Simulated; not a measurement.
# Tl2HgBiSe4, a composed functional: a self-consistent calculation at fixed positions

Program: an electronic-structure code (development build), plane waves with its own PAW datasets. The cell is a known structure type with other elements put in, at an estimated volume. It was generated, and needn't be a real material.

## Input

Lengths are in Å, energies in eV and positions fractional. Keys for the starting density, mixing and convergence are left out.

```yaml
crystal:
  lattice:
    - [-4.108646, 4.108646, 3.501915]
    - [4.108646, -4.108646, 3.501915]
    - [4.108646, 4.108646, -3.501915]
  atoms:
    - { symbol: Tl, position: [0.5, 0.0, 0.5] }
    - { symbol: Tl, position: [0.0, 0.5, 0.5] }
    - { symbol: Hg, position: [0.5, 0.5, 0.0] }
    - { symbol: Bi, position: [0.0, 0.0, 0.0] }
    - { symbol: Se, position: [0.42321, 0.42321, 0.36514] }
    - { symbol: Se, position: [0.57679, 0.94193, 0.0] }
    - { symbol: Se, position: [0.05807, 0.05807, 0.63486] }
    - { symbol: Se, position: [0.94193, 0.57679, 0.0] }
kpoints:
  mp_grid: { grid: [4, 4, 3], shift: [0.0, 0.0, 0.5] }
magnetization:
  spin_polarized: false
scf:
  occupations: { method: fermi_dirac }
  lower_state_search: "off"
hamiltonian:
  pseudopotentials: { kind: paw }
  xc: { exchange: r2scan, correlation: pbesol }
basis:
  ecutwfc: 500
```

## Result

- Free energy: -71152.3108 eV per cell, -8894.0388 eV per atom (its zero depends on the PAW datasets)
- Energy extrapolated to zero smearing: -71152.2548 eV per cell
- Valence electrons: 125
- k-points at the start of the run: 17
- Spin: not polarised

Electrons near each atom are the smooth valence density's integral over a sphere (radii in Å: Tl 1.40, Hg 1.40, Bi 1.40, Se 1.40). The spheres may overlap, only waves up to 11 Å⁻¹ are summed, and the values aren't ionic charges.

| Atom | Electrons |
|---|---|
| Tl 1 | 11.13 |
| Tl 2 | 11.13 |
| Hg 3 | 18.46 |
| Bi 4 | 12.72 |
| Se 5 | 14.96 |
| Se 6 | 14.96 |
| Se 7 | 14.96 |
| Se 8 | 14.96 |

Long-wave Fourier components of the smooth valence density, as its integral over the cell times exp(-iG·r), in electrons:

| h k l | d, Å | Re | Im |
|---|---|---|---|
| 0 0 1 | 5.811 | 17.8 | 0.00 |
| 1 -1 0 | 5.811 | 17.8 | 0.00 |
| 0 1 0 | 5.330 | -3.89 | 0.00 |
| 0 1 -1 | 5.330 | -3.89 | 0.00 |
| 1 0 0 | 5.330 | -3.89 | 0.00 |
| 1 0 -1 | 5.330 | -3.89 | 0.00 |
| 1 -1 1 | 4.109 | 9.39 | 0.00 |
| 1 -1 -1 | 4.109 | 9.39 | 0.00 |
| 1 1 -1 | 3.502 | -8.58 | 0.00 |
| 0 1 1 | 3.254 | -5.56 | 31.3 |
| 0 1 -2 | 3.254 | -5.56 | 31.3 |
| 1 0 1 | 3.254 | -5.56 | 31.3 |
| 1 0 -2 | 3.254 | -5.56 | 31.3 |
| 1 -2 0 | 3.254 | -5.56 | 31.3 |

This state isn't known to be the ground state.
